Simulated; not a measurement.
# Zr2O2Si2, PBE: a self-consistent calculation at fixed positions

Program: an electronic-structure code (development build), plane waves with its own PAW datasets. The cell is strained, with displaced atoms. It was generated, and needn't be a real material.

## Input

Lengths are in Å, energies in eV and positions fractional. Keys for the starting density, mixing and convergence are left out.

```yaml
crystal:
  lattice:
    - [3.477748, 0.071721, 0.022074]
    - [0.071721, 3.622658, -0.082274]
    - [0.049729, -0.18535, 7.729543]
  atoms:
    - { symbol: Zr, position: [0.978006, 0.484195, 0.278173] }
    - { symbol: Zr, position: [0.5338, 0.992695, 0.725402] }
    - { symbol: O, position: [0.136665, 0.529884, 0.578012] }
    - { symbol: O, position: [0.539823, 0.006733, 0.34121] }
    - { symbol: Si, position: [0.977245, 0.077734, 0.982834] }
    - { symbol: Si, position: [0.525902, 0.503446, 0.041489] }
kpoints:
  mp_grid: { grid: [5, 5, 3], shift: [0.5, 0.5, 0.5] }
magnetization:
  spin_polarized: false
scf:
  occupations: { method: gaussian, width: 0.1132 }
  lower_state_search: "off"
hamiltonian:
  pseudopotentials: { kind: paw }
  xc: pbe
basis:
  ecutwfc: 420
```

## Result

- Free energy: -10775.9611 eV per cell, -1795.9935 eV per atom (its zero depends on the PAW datasets)
- Energy extrapolated to zero smearing: -10775.9553 eV per cell
- Valence electrons: 44
- k-points at the start of the run: 38
- Spin: not polarised

Electrons near each atom are the smooth valence density's integral over a sphere (radii in Å: Zr 1.40, O 0.95, Si 1.40). The spheres may overlap, only waves up to 11 Å⁻¹ are summed, and the values aren't ionic charges.

| Atom | Electrons |
|---|---|
| Zr 1 | 9.99 |
| Zr 2 | 9.79 |
| O 3 | 5.49 |
| O 4 | 5.51 |
| Si 5 | 3.77 |
| Si 6 | 3.80 |

Long-wave Fourier components of the smooth valence density, as its integral over the cell times exp(-iG·r), in electrons:

| h k l | d, Å | Re | Im |
|---|---|---|---|
| 0 0 1 | 7.723 | -5.12 | -2.61 |
| 0 0 2 | 3.861 | -9.96 | 0.22 |
| 0 1 0 | 3.617 | -0.15 | -0.49 |
| 1 0 0 | 3.475 | -1.41 | 0.38 |
| 0 1 -1 | 3.337 | 3.04 | -8.62 |
| 0 1 1 | 3.218 | 0.10 | 5.64 |
| 1 0 1 | 3.186 | 1.92 | -3.80 |
| 1 0 -1 | 3.153 | -2.58 | 8.94 |
| 0 1 -2 | 2.704 | -5.19 | -4.19 |
| 1 0 2 | 2.602 | -0.27 | -5.76 |
| 0 1 2 | 2.580 | -2.83 | 4.80 |
| 0 0 3 | 2.574 | 8.69 | 2.95 |
| 1 0 -2 | 2.565 | 6.43 | -1.21 |
| 1 1 0 | 2.559 | -13.9 | 3.89 |

This state isn't known to be the ground state.
